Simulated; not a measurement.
# PdZn, a composed functional: a self-consistent calculation at fixed positions

Program: an electronic-structure code (development build), plane waves with its own PAW datasets. The system is an isolated atom, molecule or cluster in a periodic box.

## Input

Lengths are in Å, energies in eV and positions fractional. Keys for the starting density, mixing and convergence are left out.

```yaml
crystal:
  lattice:
    - [12.91628, 0.0, 0.0]
    - [0.0, 12.239713, 0.0]
    - [0.0, 0.0, 13.008118]
  atoms:
    - { symbol: Pd, position: [0.207239, 0.3229, 0.205087] }
    - { symbol: Zn, position: [0.019646, 0.266995, 0.001805] }
kpoints:
  mp_grid: { grid: [1, 1, 1], shift: [0.0, 0.0, 0.0] }
magnetization:
  spin_polarized: false
scf:
  occupations: { method: fermi_dirac }
  lower_state_search: "off"
hamiltonian:
  pseudopotentials: { kind: paw }
  xc: { exchange: { rpw86: 0.81, pbe: 0.19 }, correlation: pbe }
basis:
  ecutwfc: 420
```

## Result

- Free energy: -10348.0143 eV per cell, -5174.0072 eV per atom (its zero depends on the PAW datasets)
- Energy extrapolated to zero smearing: -10347.9760 eV per cell
- Valence electrons: 30
- k-points at the start of the run: 1
- Spin: not polarised

Electrons near each atom are the smooth valence density's integral over a sphere (radii in Å: Pd 1.40, Zn 1.40). The spheres may overlap, only waves up to 11 Å⁻¹ are summed, and the values aren't ionic charges.

| Atom | Electrons |
|---|---|
| Pd 1 | 16.95 |
| Zn 2 | 10.81 |

Long-wave Fourier components of the smooth valence density, as its integral over the cell times exp(-iG·r), in electrons:

| h k l | d, Å | Re | Im |
|---|---|---|---|
| 0 0 1 | 13.008 | 16.6 | -17.0 |
| 1 0 0 | 12.916 | 16.3 | -18.4 |
| 0 1 0 | 12.240 | -8.98 | -27.3 |
| 1 0 1 | 9.165 | -3.27 | -10.5 |
| 1 0 -1 | 9.165 | 28.5 | -1.51 |
| 0 1 1 | 8.914 | -18.2 | -8.33 |
| 0 1 -1 | 8.914 | 11.5 | -22.9 |
| 1 1 0 | 8.884 | -19.4 | -7.88 |
| 1 -1 0 | 8.884 | 12.9 | 22.7 |
| 1 1 1 | 7.337 | -4.26 | 5.78 |
| 1 1 -1 | 7.337 | -9.98 | -25.7 |
| 1 -1 1 | 7.337 | 14.4 | 2.27 |
| 1 -1 -1 | 7.337 | -7.10 | 26.2 |
| 0 0 2 | 6.504 | -2.85 | -9.01 |

This state isn't known to be the ground state.
